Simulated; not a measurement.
# Cr2Cl4, HSE06: a self-consistent calculation at fixed positions

Program: an electronic-structure code (development build), plane waves with its own PAW datasets. The cell is strained, with displaced atoms. It was generated, and needn't be a real material.

## Input

Lengths are in Å, energies in eV and positions fractional. Keys for the starting density, mixing and convergence are left out.

```yaml
crystal:
  lattice:
    - [5.958374, 0.034321, -0.026339]
    - [0.038055, 6.569739, 0.00945]
    - [-0.015378, 0.004976, 3.492835]
  atoms:
    - { symbol: Cr, position: [0.991068, 0.998296, 0.023768], spin: 3.0 }
    - { symbol: Cr, position: [0.488959, 0.503028, 0.479841], spin: -3.0 }
    - { symbol: Cl, position: [0.293106, 0.3744, 0.006394] }
    - { symbol: Cl, position: [0.687195, 0.64586, 0.006531] }
    - { symbol: Cl, position: [0.777307, 0.142484, 0.515352] }
    - { symbol: Cl, position: [0.226951, 0.852641, 0.525113] }
kpoints:
  mp_grid: { grid: [3, 3, 5], shift: [0, 0, 0] }
magnetization:
  spin_polarized: true
scf:
  occupations: { method: fermi_dirac, width: 0.0782 }
hamiltonian:
  pseudopotentials: { kind: paw }
  xc: hse06
basis:
  ecutwfc: 420
```

## Result

- Free energy: -11082.0646 eV per cell, -1847.0108 eV per atom (its zero depends on the PAW datasets)
- Energy extrapolated to zero smearing: -11082.0646 eV per cell
- Valence electrons: 56
- k-points at the start of the run: 23
- Spin: collinear
- Total spin moment of the cell: about 0.0 μB

Electrons near each atom are the smooth valence density's integral over a sphere (radii in Å: Cr 1.40, Cl 1.28). The spheres may overlap, only waves up to 11 Å⁻¹ are summed, and the values aren't ionic charges. The spin moments are the program's own, from other spheres that don't overlap.

| Atom | Electrons | Spin moment, μB |
|---|---|---|
| Cr 1 | 13.02 | 3.41 |
| Cr 2 | 13.37 | -3.25 |
| Cl 3 | 6.39 | 0.01 |
| Cl 4 | 6.36 | 0.02 |
| Cl 5 | 6.32 | -0.03 |
| Cl 6 | 6.29 | -0.03 |

Long-wave Fourier components of the smooth valence density, as the integral over the cell of the density times exp(-iG·r), in electrons:

| h k l | d, Å | Re | Im |
|---|---|---|---|
| 0 1 0 | 6.569 | -0.56 | 1.01 |
| 1 0 0 | 5.958 | -2.01 | -0.44 |
| 1 1 0 | 4.439 | 26.4 | 1.34 |
| 1 -1 0 | 4.388 | 24.7 | 2.88 |
| 0 0 1 | 3.493 | 0.02 | -2.10 |
| 0 2 0 | 3.285 | 16.8 | -0.10 |
| 0 1 1 | 3.088 | 9.38 | 0.76 |
| 0 1 -1 | 3.080 | 9.65 | -0.40 |
| 1 0 -1 | 3.025 | 14.9 | 0.96 |
| 1 0 1 | 3.002 | 15.2 | 1.06 |
| 2 0 0 | 2.979 | 6.59 | 1.87 |
| 1 2 0 | 2.891 | 12.5 | 0.09 |
| 1 -2 0 | 2.862 | -12.2 | -1.44 |
| 1 1 -1 | 2.751 | -8.71 | 1.76 |

This state isn't known to be the ground state.
